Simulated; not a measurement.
# Ir4P4S4, a composed functional: a self-consistent calculation at fixed positions

Program: an electronic-structure code (development build), plane waves with its own PAW datasets. The cell is a known structure type with other elements put in, at an estimated volume. It was generated, and needn't be a real material.

## Input

Lengths are in Å, energies in eV and positions fractional. Keys for the starting density, mixing and convergence are left out.

```yaml
crystal:
  lattice:
    - [5.755159, 0.0, 0.0]
    - [0.0, 5.755159, 0.0]
    - [0.0, 0.0, 5.755159]
  atoms:
    - { symbol: Ir, position: [0.0, 0.0, 0.0] }
    - { symbol: Ir, position: [0.5, 0.0, 0.5] }
    - { symbol: Ir, position: [0.5, 0.5, 0.0] }
    - { symbol: Ir, position: [0.0, 0.5, 0.5] }
    - { symbol: P, position: [0.6118, 0.6118, 0.6118] }
    - { symbol: P, position: [0.8882, 0.3882, 0.1118] }
    - { symbol: P, position: [0.1118, 0.8882, 0.3882] }
    - { symbol: P, position: [0.3882, 0.1118, 0.8882] }
    - { symbol: S, position: [0.3882, 0.3882, 0.3882] }
    - { symbol: S, position: [0.1118, 0.6118, 0.8882] }
    - { symbol: S, position: [0.8882, 0.1118, 0.6118] }
    - { symbol: S, position: [0.6118, 0.8882, 0.1118] }
kpoints:
  mp_grid: { grid: [3, 3, 3], shift: [0.5, 0.5, 0.5] }
magnetization:
  spin_polarized: false
scf:
  occupations: { method: fermi_dirac }
  lower_state_search: "off"
hamiltonian:
  pseudopotentials: { kind: paw }
  xc: { exchange: slater, correlation: pbe }
basis:
  ecutwfc: 420
```

## Result

- Free energy: -52560.0663 eV per cell, -4380.0055 eV per atom (its zero depends on the PAW datasets)
- Energy extrapolated to zero smearing: -52560.0662 eV per cell
- Valence electrons: 112
- k-points at the start of the run: 4
- Spin: not polarised

Electrons near each atom are the smooth valence density's integral over a sphere (radii in Å: Ir 1.40, P 1.39, S 1.32). The spheres may overlap, only waves up to 11 Å⁻¹ are summed, and the values aren't ionic charges.

| Atom | Electrons |
|---|---|
| Ir 1 | 16.22 |
| Ir 2 | 16.22 |
| Ir 3 | 16.22 |
| Ir 4 | 16.22 |
| P 5 | 4.79 |
| P 6 | 4.79 |
| P 7 | 4.79 |
| P 8 | 4.79 |
| S 9 | 5.52 |
| S 10 | 5.52 |
| S 11 | 5.52 |
| S 12 | 5.52 |

Long-wave Fourier components of the smooth valence density, as the integral over the cell of the density times exp(-iG·r), in electrons:

| h k l | d, Å | Re | Im |
|---|---|---|---|
| 0 1 1 | 4.069 | 0.00 | 1.74 |
| 0 1 -1 | 4.069 | 0.00 | 1.74 |
| 1 0 1 | 4.069 | 0.00 | 1.74 |
| 1 0 -1 | 4.069 | 0.00 | -1.74 |
| 1 1 0 | 4.069 | 0.00 | 1.74 |
| 1 -1 0 | 4.069 | 0.00 | 1.74 |
| 1 1 1 | 3.323 | 34.6 | 0.96 |
| 1 1 -1 | 3.323 | 34.6 | -0.96 |
| 1 -1 1 | 3.323 | 34.6 | -0.96 |
| 1 -1 -1 | 3.323 | 34.6 | 0.96 |
| 0 0 2 | 2.878 | 40.5 | 0.00 |
| 0 2 0 | 2.878 | 40.5 | 0.00 |
| 2 0 0 | 2.878 | 40.5 | 0.00 |
| 0 1 2 | 2.574 | 0.00 | -2.29 |

This state isn't known to be the ground state.
